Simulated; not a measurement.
# Sr4Cd2P4, r2SCAN: a self-consistent calculation at fixed positions

Program: an electronic-structure code (development build), plane waves with its own PAW datasets. The cell is a known structure type with other elements put in, then strained and with its atoms displaced. It was generated, and needn't be a real material.

## Input

Lengths are in Å, energies in eV and positions fractional. Keys for the starting density, mixing and convergence are left out.

```yaml
crystal:
  lattice:
    - [4.167688, -0.06879, -0.018778]
    - [2.215647, -7.986809, -0.049112]
    - [0.031532, -0.034814, -7.1108]
  atoms:
    - { symbol: Sr, position: [0.300212, 0.400028, 0.426842] }
    - { symbol: Sr, position: [0.70705, 0.593732, 0.920794] }
    - { symbol: Sr, position: [0.468611, 0.05252, 0.759628] }
    - { symbol: Sr, position: [0.547752, 0.956021, 0.284592] }
    - { symbol: Cd, position: [0.131057, 0.788762, 0.623722] }
    - { symbol: Cd, position: [0.93878, 0.21074, 0.101727] }
    - { symbol: P, position: [0.077903, 0.879416, 0.961343] }
    - { symbol: P, position: [0.958878, 0.085646, 0.466843] }
    - { symbol: P, position: [0.330004, 0.345463, 0.993606] }
    - { symbol: P, position: [0.723453, 0.627093, 0.488742] }
kpoints:
  mp_grid: { grid: [5, 3, 3], shift: [0.5, 0.5, 0.5] }
magnetization:
  spin_polarized: false
scf:
  occupations: { method: fermi_dirac }
  lower_state_search: "off"
hamiltonian:
  pseudopotentials: { kind: paw }
  xc: r2scan
basis:
  ecutwfc: 500
```

## Result

- Free energy: -33802.1565 eV per cell, -3380.2157 eV per atom (its zero depends on the PAW datasets)
- Energy extrapolated to zero smearing: -33802.1565 eV per cell
- Valence electrons: 100
- k-points at the start of the run: 23
- Spin: not polarised

Electrons near each atom are the smooth valence density's integral over a sphere (radii in Å: Sr 1.40, Cd 1.40, P 1.39). The spheres may overlap, only waves up to 11 Å⁻¹ are summed, and the values aren't ionic charges.

| Atom | Electrons |
|---|---|
| Sr 1 | 8.12 |
| Sr 2 | 8.10 |
| Sr 3 | 8.23 |
| Sr 4 | 8.25 |
| Cd 5 | 18.98 |
| Cd 6 | 18.98 |
| P 7 | 4.63 |
| P 8 | 4.75 |
| P 9 | 4.72 |
| P 10 | 4.61 |

Long-wave Fourier components of the smooth valence density, as its integral over the cell times exp(-iG·r), in electrons:

| h k l | d, Å | Re | Im |
|---|---|---|---|
| 0 1 0 | 7.949 | 12.9 | -0.37 |
| 0 0 1 | 7.110 | 0.17 | 2.40 |
| 0 1 1 | 5.325 | -22.8 | -19.6 |
| 0 1 -1 | 5.274 | 21.2 | -20.1 |
| 1 1 0 | 4.063 | 9.58 | -3.93 |
| 1 0 0 | 3.998 | 13.4 | -5.25 |
| 0 2 0 | 3.974 | -12.9 | -0.36 |
| 0 0 2 | 3.555 | 10.1 | -14.2 |
| 1 1 1 | 3.544 | -9.49 | -14.4 |
| 1 1 -1 | 3.511 | 7.32 | -22.1 |
| 1 0 1 | 3.493 | 13.2 | 13.2 |
| 0 2 1 | 3.484 | -2.89 | -12.5 |
| 1 0 -1 | 3.476 | -5.53 | 15.8 |
| 0 2 -1 | 3.455 | -3.95 | -9.34 |

This state isn't known to be the ground state.
